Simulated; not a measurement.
# Ga2Y, PBE: a self-consistent calculation at fixed positions

Program: an electronic-structure code (development build), plane waves with its own PAW datasets. The cell is strained, with displaced atoms. It was generated, and needn't be a real material.

## Input

Lengths are in Å, energies in eV and positions fractional. Keys for the starting density, mixing and convergence are left out.

```yaml
crystal:
  lattice:
    - [4.281214, -0.000622, -0.016245]
    - [-2.141146, 3.645476, 0.004049]
    - [-0.015837, -0.004586, 4.158718]
  atoms:
    - { symbol: Ga, position: [0.327859, 0.68163, 0.439114] }
    - { symbol: Ga, position: [0.670718, 0.321377, 0.470184] }
    - { symbol: "Y", position: [0.990838, 0.992145, 0.979134] }
kpoints:
  mp_grid: { grid: [5, 5, 4], shift: [0.0, 0.0, 0.0] }
magnetization:
  spin_polarized: false
scf:
  occupations: { method: fermi_dirac }
  lower_state_search: "off"
hamiltonian:
  pseudopotentials: { kind: paw }
  xc: pbe
basis:
  ecutwfc: 420
```

## Result

- Free energy: -11416.5891 eV per cell, -3805.5297 eV per atom (its zero depends on the PAW datasets)
- Energy extrapolated to zero smearing: -11416.5719 eV per cell
- Valence electrons: 37
- k-points at the start of the run: 51
- Spin: not polarised

Electrons near each atom are the smooth valence density's integral over a sphere (radii in Å: Ga 1.40, Y 1.40). The spheres may overlap, only waves up to 11 Å⁻¹ are summed, and the values aren't ionic charges.

| Atom | Electrons |
|---|---|
| Ga 1 | 12.31 |
| Ga 2 | 12.30 |
| Y 3 | 8.79 |

Long-wave Fourier components of the smooth valence density, as its integral over the cell times exp(-iG·r), in electrons:

| h k l | d, Å | Re | Im |
|---|---|---|---|
| 0 0 1 | 4.159 | -13.1 | -4.99 |
| 1 -1 0 | 3.692 | -5.62 | -0.12 |
| 1 0 0 | 3.691 | -3.17 | 0.33 |
| 0 1 0 | 3.645 | -2.21 | 0.40 |
| 1 0 -1 | 2.771 | 14.0 | -3.03 |
| 1 -1 -1 | 2.768 | 13.3 | -2.97 |
| 1 -1 1 | 2.754 | 15.7 | 4.07 |
| 1 0 1 | 2.750 | 11.0 | 2.77 |
| 0 1 -1 | 2.744 | 10.1 | -2.05 |
| 0 1 1 | 2.738 | 13.0 | 3.23 |
| 2 -1 0 | 2.141 | 17.6 | 0.48 |
| 1 -2 0 | 2.114 | 17.2 | 0.20 |
| 1 1 0 | 2.113 | 17.5 | 0.27 |
| 0 0 2 | 2.079 | 14.7 | 8.32 |

This state isn't known to be the ground state.
